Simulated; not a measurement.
# PrMn2Si2, PBE: a self-consistent calculation at fixed positions

Program: an electronic-structure code (development build), plane waves with its own PAW datasets. The cell is strained, with displaced atoms. It was generated, and needn't be a real material.

## Input

Lengths are in Å, energies in eV and positions fractional. Keys for the starting density, mixing and convergence are left out.

```yaml
crystal:
  lattice:
    - [-0.00284, 4.000423, -0.000782]
    - [3.986363, -0.00284, 0.00171]
    - [1.989518, 1.999817, -5.238283]
  atoms:
    - { symbol: Pr, position: [0.001816, 0.966701, 0.973062] }
    - { symbol: Mn, position: [0.747322, 0.24226, 0.473354] }
    - { symbol: Mn, position: [0.229428, 0.79348, 0.475828] }
    - { symbol: Si, position: [0.372528, 0.378835, 0.255985] }
    - { symbol: Si, position: [0.580398, 0.577915, 0.743309] }
kpoints:
  mp_grid: { grid: [5, 5, 4], shift: [0.0, 0.5, 0.0] }
magnetization:
  spin_polarized: false
scf:
  occupations: { method: fermi_dirac, width: 0.0862 }
  lower_state_search: "off"
hamiltonian:
  pseudopotentials: { kind: paw }
  xc: pbe
basis:
  ecutwfc: 420
```

## Result

- Free energy: -16005.3883 eV per cell, -3201.0777 eV per atom (its zero depends on the PAW datasets)
- Energy extrapolated to zero smearing: -16005.1857 eV per cell
- Valence electrons: 51
- k-points at the start of the run: 51
- Spin: not polarised

Electrons near each atom are the smooth valence density's integral over a sphere (radii in Å: Pr 1.40, Mn 1.40, Si 1.40). The spheres may overlap, only waves up to 11 Å⁻¹ are summed, and the values aren't ionic charges.

| Atom | Electrons |
|---|---|
| Pr 1 | 10.43 |
| Mn 2 | 14.83 |
| Mn 3 | 14.82 |
| Si 4 | 3.86 |
| Si 5 | 3.59 |

Long-wave Fourier components of the smooth valence density, as its integral over the cell times exp(-iG·r), in electrons:

| h k l | d, Å | Re | Im |
|---|---|---|---|
| 0 0 1 | 5.239 | -16.9 | -2.59 |
| 1 0 1 | 3.738 | 4.11 | 0.58 |
| 1 0 0 | 3.737 | 5.81 | -0.43 |
| 0 1 0 | 3.727 | 8.01 | 0.70 |
| 0 1 1 | 3.725 | 0.89 | 2.28 |
| 1 -1 0 | 2.826 | -12.5 | -4.74 |
| 1 1 1 | 2.822 | -13.4 | -0.06 |
| 1 0 2 | 2.631 | 6.14 | 1.90 |
| 1 0 -1 | 2.630 | 4.09 | -0.57 |
| 0 1 -1 | 2.628 | 2.53 | 1.12 |
| 0 1 2 | 2.626 | 8.29 | 3.20 |
| 0 0 2 | 2.619 | 20.7 | 7.45 |
| 1 -1 1 | 2.488 | 20.7 | 5.83 |
| 1 -1 -1 | 2.486 | 21.4 | -1.03 |

This state isn't known to be the ground state.
